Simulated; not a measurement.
# NCu3, HSE06: a self-consistent calculation at fixed positions

Program: an electronic-structure code (development build), plane waves with its own PAW datasets. The cell is strained, with displaced atoms. It was generated, and needn't be a real material.

## Input

Lengths are in Å, energies in eV and positions fractional. Keys for the starting density, mixing and convergence are left out.

```yaml
crystal:
  lattice:
    - [3.87673, -0.002763, -0.009853]
    - [-0.002763, 3.870726, 0.005565]
    - [-0.009853, 0.005565, 3.875948]
  atoms:
    - { symbol: "N", position: [0.999717, 0.004727, 0.00149] }
    - { symbol: Cu, position: [0.497403, 0.999828, 0.000882], spin: 1.0 }
    - { symbol: Cu, position: [0.002218, 0.502287, 0.005273], spin: 1.0 }
    - { symbol: Cu, position: [0.004178, 0.014895, 0.492688], spin: 1.0 }
kpoints:
  mp_grid: { grid: [3, 3, 3], shift: [0, 0, 0] }
magnetization:
  spin_polarized: true
scf:
  occupations: { method: fermi_dirac }
hamiltonian:
  pseudopotentials: { kind: paw }
  xc: hse06
basis:
  ecutwfc: 420
```

## Result

The hybrid ran on the mesh above. Its free energy and density were then corrected to a 5×5×5 mesh, by adding the change that a PBE run showed between the two meshes.

- Free energy: -20255.5311 eV per cell, -5063.8828 eV per atom (its zero depends on the PAW datasets)
- Valence electrons: 62
- k-points at the start of the run: 14
- Spin: collinear, with every site's spin moment under 0.01 μB

Electrons near each atom are the smooth valence density's integral over a sphere (radii in Å: N 1.02, Cu 1.40). The spheres may overlap, only waves up to 11 Å⁻¹ are summed, and the values aren't ionic charges.

| Atom | Electrons |
|---|---|
| N 1 | 5.02 |
| Cu 2 | 18.91 |
| Cu 3 | 18.92 |
| Cu 4 | 18.92 |

Long-wave Fourier components of the smooth valence density, as its integral over the cell times exp(-iG·r), in electrons:

| h k l | d, Å | Re | Im |
|---|---|---|---|
| 1 0 0 | 3.877 | 20.0 | -0.90 |
| 0 0 1 | 3.876 | 20.0 | -1.40 |
| 0 1 0 | 3.871 | 19.9 | -1.37 |
| 1 0 -1 | 2.748 | -10.8 | 1.01 |
| 0 1 1 | 2.743 | -10.8 | 1.15 |
| 1 -1 0 | 2.741 | -10.9 | 0.82 |
| 1 1 0 | 2.737 | -10.9 | -1.61 |
| 0 1 -1 | 2.735 | -10.7 | 1.71 |
| 1 0 1 | 2.734 | -10.9 | -1.11 |
| 1 -1 -1 | 2.244 | -34.9 | -0.84 |
| 1 1 -1 | 2.237 | -34.7 | 1.66 |
| 1 1 1 | 2.234 | -34.8 | 1.44 |
| 1 -1 1 | 2.232 | -34.7 | -1.06 |
| 2 0 0 | 1.938 | 35.4 | -0.52 |

This state isn't known to be the ground state.
